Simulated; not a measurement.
# Ge4Ba4Pt4, r2SCAN: a self-consistent calculation at fixed positions

Program: an electronic-structure code (development build), plane waves with its own PAW datasets. The cell is strained, with displaced atoms. It was generated, and needn't be a real material.

## Input

Lengths are in Å, energies in eV and positions fractional. Keys for the starting density, mixing and convergence are left out.

```yaml
crystal:
  lattice:
    - [6.738262, 0.044713, -0.15503]
    - [0.044713, 6.656928, -0.040569]
    - [-0.15503, -0.040569, 6.843186]
  atoms:
    - { symbol: Ge, position: [0.836921, 0.847512, 0.82598] }
    - { symbol: Ge, position: [0.648651, 0.176478, 0.295856] }
    - { symbol: Ge, position: [0.37371, 0.634575, 0.17163] }
    - { symbol: Ge, position: [0.168193, 0.329168, 0.643436] }
    - { symbol: Ba, position: [0.154591, 0.163855, 0.159268] }
    - { symbol: Ba, position: [0.373609, 0.823164, 0.666457] }
    - { symbol: Ba, position: [0.643521, 0.371163, 0.831172] }
    - { symbol: Ba, position: [0.869471, 0.623856, 0.3608] }
    - { symbol: Pt, position: [0.422769, 0.401599, 0.392809] }
    - { symbol: Pt, position: [0.114762, 0.610399, 0.936201] }
    - { symbol: Pt, position: [0.876912, 0.085838, 0.574975] }
    - { symbol: Pt, position: [0.587274, 0.912588, 0.072943] }
kpoints:
  mp_grid: { grid: [3, 3, 3], shift: [0.0, 0.5, 0.5] }
magnetization:
  spin_polarized: false
scf:
  occupations: { method: fermi_dirac }
hamiltonian:
  pseudopotentials: { kind: paw }
  xc: r2scan
basis:
  ecutwfc: 500
```

## Result

- Free energy: -91226.8713 eV per cell, -7602.2393 eV per atom (its zero depends on the PAW datasets)
- Energy extrapolated to zero smearing: -91226.8269 eV per cell
- Valence electrons: 168
- k-points at the start of the run: 14
- Spin: not polarised

Electrons near each atom are the smooth valence density's integral over a sphere (radii in Å: Ge 1.40, Ba 1.40, Pt 1.40). The spheres may overlap, only waves up to 11 Å⁻¹ are summed, and the values aren't ionic charges.

| Atom | Electrons |
|---|---|
| Ge 1 | 13.21 |
| Ge 2 | 13.51 |
| Ge 3 | 13.59 |
| Ge 4 | 12.97 |
| Ba 5 | 7.41 |
| Ba 6 | 7.42 |
| Ba 7 | 7.39 |
| Ba 8 | 7.37 |
| Pt 9 | 17.47 |
| Pt 10 | 17.10 |
| Pt 11 | 17.12 |
| Pt 12 | 17.18 |

Long-wave Fourier components of the smooth valence density, as its integral over the cell times exp(-iG·r), in electrons:

| h k l | d, Å | Re | Im |
|---|---|---|---|
| 0 0 1 | 6.838 | 1.85 | -4.70 |
| 1 0 0 | 6.733 | -8.62 | 2.30 |
| 0 1 0 | 6.656 | -2.84 | -1.41 |
| 1 0 -1 | 4.910 | -1.36 | -36.4 |
| 0 1 -1 | 4.797 | 8.48 | 30.5 |
| 1 1 0 | 4.764 | 3.89 | 39.4 |
| 0 1 1 | 4.742 | -5.49 | 42.5 |
| 1 -1 0 | 4.703 | 2.15 | 36.3 |
| 1 0 1 | 4.692 | -5.70 | 30.9 |
| 1 1 -1 | 3.985 | -19.4 | 9.94 |
| 1 -1 -1 | 3.918 | -19.6 | -5.88 |
| 1 1 1 | 3.837 | -16.1 | -6.98 |
| 1 -1 1 | 3.833 | -24.5 | 8.51 |
| 0 0 2 | 3.419 | -3.95 | -3.28 |

This state isn't known to be the ground state.
